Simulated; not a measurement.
# Tm2Cl4, r2SCAN: a self-consistent calculation at fixed positions

Program: an electronic-structure code (development build), plane waves with its own PAW datasets. The cell is a known structure type with other elements put in, at an estimated volume. It was generated, and needn't be a real material.

## Input

Lengths are in Å, energies in eV and positions fractional. Keys for the starting density, mixing and convergence are left out.

```yaml
crystal:
  lattice:
    - [3.33395287, 3.33395287, 0.0]
    - [-3.33395287, 3.33395287, 0.0]
    - [0.0, 0.0, 6.66790574]
  atoms:
    - { symbol: Tm, position: [0.0, 0.0, 0.0], spin: 1.0 }
    - { symbol: Tm, position: [0.5, 0.5, 0.5], spin: 1.0 }
    - { symbol: Cl, position: [0.5, 0.0, 0.25] }
    - { symbol: Cl, position: [0.0, 0.5, 0.75] }
    - { symbol: Cl, position: [0.5, 0.0, 0.75] }
    - { symbol: Cl, position: [0.0, 0.5, 0.25] }
kpoints:
  mp_grid: { grid: [4, 4, 3], shift: [0.5, 0.5, 0.5] }
magnetization:
  spin_polarized: true
scf:
  occupations: { method: fermi_dirac }
hamiltonian:
  pseudopotentials: { kind: paw }
  xc: r2scan
basis:
  ecutwfc: 500
```

## Result

- Free energy: -30194.8855 eV per cell, -5032.4809 eV per atom (its zero depends on the PAW datasets)
- Energy extrapolated to zero smearing: -30194.8629 eV per cell
- Valence electrons: 74
- k-points at the start of the run: 6
- Spin: collinear
- Total spin moment of the cell: about 2.1 μB

Electrons near each atom are the smooth valence density's integral over a sphere (radii in Å: Tm 1.40, Cl 1.28). The spheres may overlap, only waves up to 11 Å⁻¹ are summed, and the values aren't ionic charges. The spin moments are the program's own, from other spheres that don't overlap.

| Atom | Electrons | Spin moment, μB |
|---|---|---|
| Tm 1 | 20.84 | 1.05 |
| Tm 2 | 20.84 | 1.05 |
| Cl 3 | 6.30 | 0.00 |
| Cl 4 | 6.30 | 0.00 |
| Cl 5 | 6.30 | 0.00 |
| Cl 6 | 6.30 | 0.00 |

Long-wave Fourier components of the smooth valence density, as the integral over the cell of the density times exp(-iG·r), in electrons:

| h k l | d, Å | Re | Im |
|---|---|---|---|
| 0 1 1 | 3.850 | 35.7 | 0.00 |
| 0 1 -1 | 3.850 | 35.7 | 0.00 |
| 1 0 1 | 3.850 | 35.7 | 0.00 |
| 1 0 -1 | 3.850 | 35.7 | 0.00 |
| 0 0 2 | 3.334 | 17.3 | 0.00 |
| 1 1 0 | 3.334 | 17.3 | 0.00 |
| 1 -1 0 | 3.334 | 17.3 | 0.00 |
| 0 2 0 | 2.357 | 36.3 | 0.00 |
| 1 1 2 | 2.357 | 36.3 | 0.00 |
| 1 1 -2 | 2.357 | 36.3 | 0.00 |
| 1 -1 2 | 2.357 | 36.3 | 0.00 |
| 1 -1 -2 | 2.357 | 36.3 | 0.00 |
| 2 0 0 | 2.357 | 36.3 | 0.00 |
| 0 1 3 | 2.010 | 23.7 | 0.00 |

This state isn't known to be the ground state. An open f shell has many self-consistent states, and a run often ends in a higher one.
